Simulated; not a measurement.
# Rb2PdCl6, PBE: a self-consistent calculation at fixed positions

Program: an electronic-structure code (development build), plane waves with its own PAW datasets. The cell is a known structure type with other elements put in, then strained and with its atoms displaced. It was generated, and needn't be a real material.

## Input

Lengths are in Å, energies in eV and positions fractional. Keys for the starting density, mixing and convergence are left out.

```yaml
crystal:
  lattice:
    - [-0.047911, 5.072304, 4.975032]
    - [4.972342, 0.003734, 4.923387]
    - [5.036998, 5.085315, -0.060922]
  atoms:
    - { symbol: Rb, position: [0.240922, 0.259987, 0.215757] }
    - { symbol: Rb, position: [0.743891, 0.74979, 0.765815] }
    - { symbol: Pd, position: [0.038456, 0.967372, 0.003209] }
    - { symbol: Cl, position: [0.737779, 0.244395, 0.278684] }
    - { symbol: Cl, position: [0.251126, 0.745565, 0.20135] }
    - { symbol: Cl, position: [0.251131, 0.772816, 0.765842] }
    - { symbol: Cl, position: [0.752158, 0.236435, 0.736274] }
    - { symbol: Cl, position: [0.236889, 0.231988, 0.768681] }
    - { symbol: Cl, position: [0.775181, 0.753089, 0.21798] }
kpoints:
  mp_grid: { grid: [3, 3, 3], shift: [0.5, 0.5, 0.5] }
magnetization:
  spin_polarized: false
scf:
  occupations: { method: fermi_dirac, width: 0.0957 }
  lower_state_search: "off"
hamiltonian:
  pseudopotentials: { kind: paw }
  xc: pbe
basis:
  ecutwfc: 420
```

## Result

- Free energy: -19993.6409 eV per cell, -2221.5157 eV per atom (its zero depends on the PAW datasets)
- Energy extrapolated to zero smearing: -19993.6348 eV per cell
- Valence electrons: 78
- k-points at the start of the run: 14
- Spin: not polarised

Electrons near each atom are the smooth valence density's integral over a sphere (radii in Å: Rb 1.40, Pd 1.40, Cl 1.28). The spheres may overlap, only waves up to 11 Å⁻¹ are summed, and the values aren't ionic charges.

| Atom | Electrons |
|---|---|
| Rb 1 | 7.45 |
| Rb 2 | 7.45 |
| Pd 3 | 17.53 |
| Cl 4 | 6.10 |
| Cl 5 | 6.36 |
| Cl 6 | 6.26 |
| Cl 7 | 6.10 |
| Cl 8 | 6.19 |
| Cl 9 | 6.16 |

Long-wave Fourier components of the smooth valence density, as the integral over the cell of the density times exp(-iG·r), in electrons:

| h k l | d, Å | Re | Im |
|---|---|---|---|
| 0 0 1 | 5.859 | 20.5 | 0.22 |
| 1 0 0 | 5.840 | 16.3 | -3.58 |
| 1 1 1 | 5.764 | 16.0 | -0.90 |
| 0 1 0 | 5.759 | 17.0 | 2.99 |
| 1 0 1 | 5.077 | 12.9 | -8.45 |
| 0 1 1 | 5.028 | 12.5 | 8.28 |
| 1 1 0 | 4.979 | 13.0 | -0.56 |
| 1 1 2 | 3.578 | 14.9 | 0.01 |
| 1 0 -1 | 3.578 | 14.1 | -5.54 |
| 1 -1 0 | 3.567 | 12.9 | -5.73 |
| 0 1 -1 | 3.558 | 13.9 | 3.89 |
| 2 1 1 | 3.551 | 13.6 | -5.70 |
| 1 2 1 | 3.498 | 13.9 | 5.72 |
| 1 0 2 | 3.064 | 8.15 | -4.20 |

This state isn't known to be the ground state.
